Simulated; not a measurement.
# Te2Au2La2, revPBE: a self-consistent calculation at fixed positions

Program: an electronic-structure code (development build), plane waves with its own PAW datasets. The cell is a known structure type with other elements put in, at an estimated volume. It was generated, and needn't be a real material.

## Input

Lengths are in Å, energies in eV and positions fractional. Keys for the starting density, mixing and convergence are left out.

```yaml
crystal:
  lattice:
    - [4.848211, 0.0, 0.0]
    - [-2.424106, 4.198676, 0.0]
    - [0.0, 0.0, 9.005337]
  atoms:
    - { symbol: Te, position: [0.3333, 0.6667, 0.75] }
    - { symbol: Te, position: [0.6666, 0.3333, 0.25] }
    - { symbol: Au, position: [0.3333, 0.6667, 0.25] }
    - { symbol: Au, position: [0.6666, 0.3333, 0.75] }
    - { symbol: La, position: [0.0, 0.0, 0.0] }
    - { symbol: La, position: [0.0, 0.0, 0.5] }
kpoints:
  mp_grid: { grid: [4, 4, 2], shift: [0.0, 0.0, 0.0] }
magnetization:
  spin_polarized: false
scf:
  occupations: { method: methfessel_paxton, width: 0.0485 }
  lower_state_search: "off"
hamiltonian:
  pseudopotentials: { kind: paw }
  xc: revpbe
basis:
  ecutwfc: 420
```

## Result

- Free energy: -52809.9209 eV per cell, -8801.6535 eV per atom (its zero depends on the PAW datasets)
- Energy extrapolated to zero smearing: -52809.9204 eV per cell
- Valence electrons: 92
- k-points at the start of the run: 14
- Spin: not polarised

Electrons near each atom are the smooth valence density's integral over a sphere (radii in Å: Te 1.40, Au 1.40, La 1.40). The spheres may overlap, only waves up to 11 Å⁻¹ are summed, and the values aren't ionic charges.

| Atom | Electrons |
|---|---|
| Te 1 | 14.10 |
| Te 2 | 14.10 |
| Au 3 | 17.85 |
| Au 4 | 17.85 |
| La 5 | 8.10 |
| La 6 | 8.10 |

Long-wave Fourier components of the smooth valence density, as its integral over the cell times exp(-iG·r), in electrons:

| h k l | d, Å | Re | Im |
|---|---|---|---|
| 0 0 2 | 4.503 | -41.7 | 0.00 |
| 0 1 0 | 4.199 | -14.3 | 0.00 |
| 1 0 0 | 4.199 | -14.3 | -0.01 |
| 1 -1 0 | 4.199 | -14.3 | -0.01 |
| 0 1 1 | 3.805 | 4.81 | 0.00 |
| 0 1 -1 | 3.805 | -4.81 | 0.00 |
| 1 -1 1 | 3.805 | 4.81 | 0.00 |
| 1 -1 -1 | 3.805 | -4.81 | 0.00 |
| 1 0 1 | 3.805 | -4.81 | 0.00 |
| 1 0 -1 | 3.805 | 4.81 | 0.00 |
| 0 1 2 | 3.071 | 29.6 | 0.00 |
| 0 1 -2 | 3.071 | 29.6 | 0.00 |
| 1 0 2 | 3.071 | 29.6 | 0.01 |
| 1 0 -2 | 3.071 | 29.6 | 0.01 |

This state isn't known to be the ground state.
